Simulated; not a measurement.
# SiC4H10, a composed functional: a self-consistent calculation at fixed positions

Program: an electronic-structure code (development build), plane waves with its own PAW datasets. The system is an isolated atom, molecule or cluster in a periodic box.

## Input

Lengths are in Å, energies in eV and positions fractional. Keys for the starting density, mixing and convergence are left out.

```yaml
crystal:
  lattice:
    - [11.663575, 0.0, 0.0]
    - [0.0, 13.173959, 0.0]
    - [0.0, 0.0, 15.192975]
  atoms:
    - { symbol: Si, position: [0.494906674, 0.489473694, 0.476581915] }
    - { symbol: C, position: [0.468960429, 0.495397097, 0.597471322] }
    - { symbol: C, position: [0.48236925, 0.392271414, 0.636341822] }
    - { symbol: C, position: [0.535531609, 0.5926188, 0.424026805] }
    - { symbol: C, position: [0.553597725, 0.58694565, 0.326561398] }
    - { symbol: H, position: [0.475973306, 0.396911995, 0.428403281] }
    - { symbol: H, position: [0.380099634, 0.517634521, 0.609017601] }
    - { symbol: H, position: [0.524672579, 0.546226756, 0.628913758] }
    - { symbol: H, position: [0.428439841, 0.336521527, 0.606814082] }
    - { symbol: H, position: [0.573913601, 0.365024114, 0.624190026] }
    - { symbol: H, position: [0.469815849, 0.393570759, 0.708199305] }
    - { symbol: H, position: [0.546824076, 0.660088892, 0.459370532] }
    - { symbol: H, position: [0.481050001, 0.563675403, 0.291800695] }
    - { symbol: H, position: [0.581579426, 0.663478473, 0.304482626] }
    - { symbol: H, position: [0.619900366, 0.534039839, 0.310430538] }
kpoints:
  mp_grid: { grid: [1, 1, 1], shift: [0.0, 0.0, 0.0] }
magnetization:
  spin_polarized: false
scf:
  occupations: { method: fermi_dirac }
  lower_state_search: "off"
hamiltonian:
  pseudopotentials: { kind: paw }
  xc: { exchange: r2scan, correlation: pbesol }
basis:
  ecutwfc: 500
```

## Result

- Free energy: -1813.0891 eV per cell, -120.8726 eV per atom (its zero depends on the PAW datasets)
- Energy extrapolated to zero smearing: -1813.0891 eV per cell
- Valence electrons: 30
- k-points at the start of the run: 1
- Spin: not polarised

Electrons near each atom are the smooth valence density's integral over a sphere (radii in Å: Si 1.40, C 1.06, H 0.66). The spheres may overlap, only waves up to 11 Å⁻¹ are summed, and the values aren't ionic charges.

| Atom | Electrons |
|---|---|
| Si 1 | 4.46 |
| C 2 | 4.67 |
| C 3 | 4.66 |
| C 4 | 4.48 |
| C 5 | 4.73 |
| H 6 | 0.75 |
| H 7 | 0.88 |
| H 8 | 0.94 |
| H 9 | 0.92 |
| H 10 | 0.84 |
| H 11 | 0.88 |
| H 12 | 0.93 |
| H 13 | 0.95 |
| H 14 | 0.86 |
| H 15 | 0.92 |

Long-wave Fourier components of the smooth valence density, as its integral over the cell times exp(-iG·r), in electrons:

| h k l | d, Å | Re | Im |
|---|---|---|---|
| 0 0 1 | 15.193 | -20.8 | -0.57 |
| 0 1 0 | 13.174 | -24.7 | 1.31 |
| 1 0 0 | 11.664 | -27.5 | 1.34 |
| 0 1 1 | 9.953 | 24.5 | -0.23 |
| 0 1 -1 | 9.953 | 10.1 | -1.03 |
| 1 0 1 | 9.252 | 22.7 | -0.13 |
| 1 0 -1 | 9.252 | 15.5 | -0.67 |
| 1 1 0 | 8.733 | 20.4 | -1.92 |
| 1 -1 0 | 8.733 | 25.0 | 0.18 |
| 0 0 2 | 7.596 | 2.67 | -1.29 |
| 1 1 1 | 7.571 | -24.1 | 1.54 |
| 1 1 -1 | 7.571 | -5.01 | -0.19 |
| 1 -1 1 | 7.571 | -13.7 | -1.56 |
| 1 -1 -1 | 7.571 | -20.9 | 0.82 |

This state isn't known to be the ground state.
